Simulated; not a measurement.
# EuCo2Si2, r2SCAN with spin-orbit coupling: a self-consistent calculation at fixed positions

Program: an electronic-structure code (development build), plane waves with its own PAW datasets. The cell is a known structure type with other elements put in, at an estimated volume. It was generated, and needn't be a real material.

## Input

Lengths are in Å, energies in eV and positions fractional. Keys for the starting density, mixing and convergence are left out.

```yaml
crystal:
  lattice:
    - [0.0, 4.235365, 0.0]
    - [4.235365, 0.0, 0.0]
    - [2.117683, 2.117683, -4.824379]
  atoms:
    - { symbol: Eu, position: [0.0, 0.0, 0.0], spin: 7, spin_axis: [0.37294, 0.37294, -0.84961] }
    - { symbol: Co, position: [0.75, 0.25, 0.5], spin: -3, spin_axis: [0.37294, 0.37294, -0.84961] }
    - { symbol: Co, position: [0.25, 0.75, 0.5], spin: 3, spin_axis: [0.37294, 0.37294, -0.84961] }
    - { symbol: Si, position: [0.278, 0.278, 0.444] }
    - { symbol: Si, position: [0.722, 0.722, 0.556] }
kpoints:
  mp_grid: { grid: [5, 5, 4], shift: [0.5, 0.5, 0.5] }
magnetization:
  noncollinear: true
  spin_orbit: true
scf:
  occupations: { method: fermi_dirac, width: 0.0157 }
hamiltonian:
  pseudopotentials: { kind: paw_fr }
  xc: r2scan
basis:
  ecutwfc: 500
```

## Result

- Free energy: -20299.3994 eV per cell, -4059.8799 eV per atom (its zero depends on the PAW datasets)
- Energy extrapolated to zero smearing: -20299.3985 eV per cell
- Valence electrons: 59
- k-points at the start of the run: 60
- Spin: spinor wavefunctions
- Total spin moment of the cell: about (2.6, 2.6, -6.0) μB

Electrons near each atom are the smooth valence density's integral over a sphere (radii in Å: Eu 1.40, Co 1.39, Si 1.40). The spheres may overlap, only waves up to 11 Å⁻¹ are summed, and the values aren't ionic charges. The spin moments are the program's own, under a smooth weight round each atom that overlaps its neighbours', so an atom can show some of a neighbour's spin and they needn't add up to the total.

| Atom | Electrons | Spin moment (x, y, z), μB |
|---|---|---|
| Eu 1 | 14.87 | 2.38, 2.38, -5.43 |
| Co 2 | 17.47 | -0.30, -0.30, 0.69 |
| Co 3 | 17.47 | 0.31, 0.31, -0.72 |
| Si 4 | 4.25 | 0.01, 0.01, -0.03 |
| Si 5 | 4.25 | 0.01, 0.01, -0.03 |

Long-wave Fourier components of the smooth valence density, as its integral over the cell times exp(-iG·r), in electrons:

| h k l | d, Å | Re | Im |
|---|---|---|---|
| 0 0 1 | 4.824 | -21.6 | 0.00 |
| 0 1 1 | 3.878 | 11.1 | 0.00 |
| 1 0 1 | 3.878 | 11.1 | 0.00 |
| 0 1 0 | 3.878 | 11.1 | 0.00 |
| 1 0 0 | 3.878 | 11.1 | 0.00 |
| 1 -1 0 | 2.995 | -13.5 | 0.00 |
| 1 1 1 | 2.995 | -13.5 | 0.00 |
| 0 1 2 | 2.561 | 8.83 | -0.01 |
| 1 0 2 | 2.561 | 8.83 | 0.01 |
| 0 1 -1 | 2.561 | 8.84 | 0.01 |
| 1 0 -1 | 2.561 | 8.84 | -0.01 |
| 1 1 2 | 2.545 | 30.2 | 0.00 |
| 1 -1 1 | 2.545 | 30.2 | 0.00 |
| 1 -1 -1 | 2.545 | 30.2 | 0.00 |

This state isn't known to be the ground state.
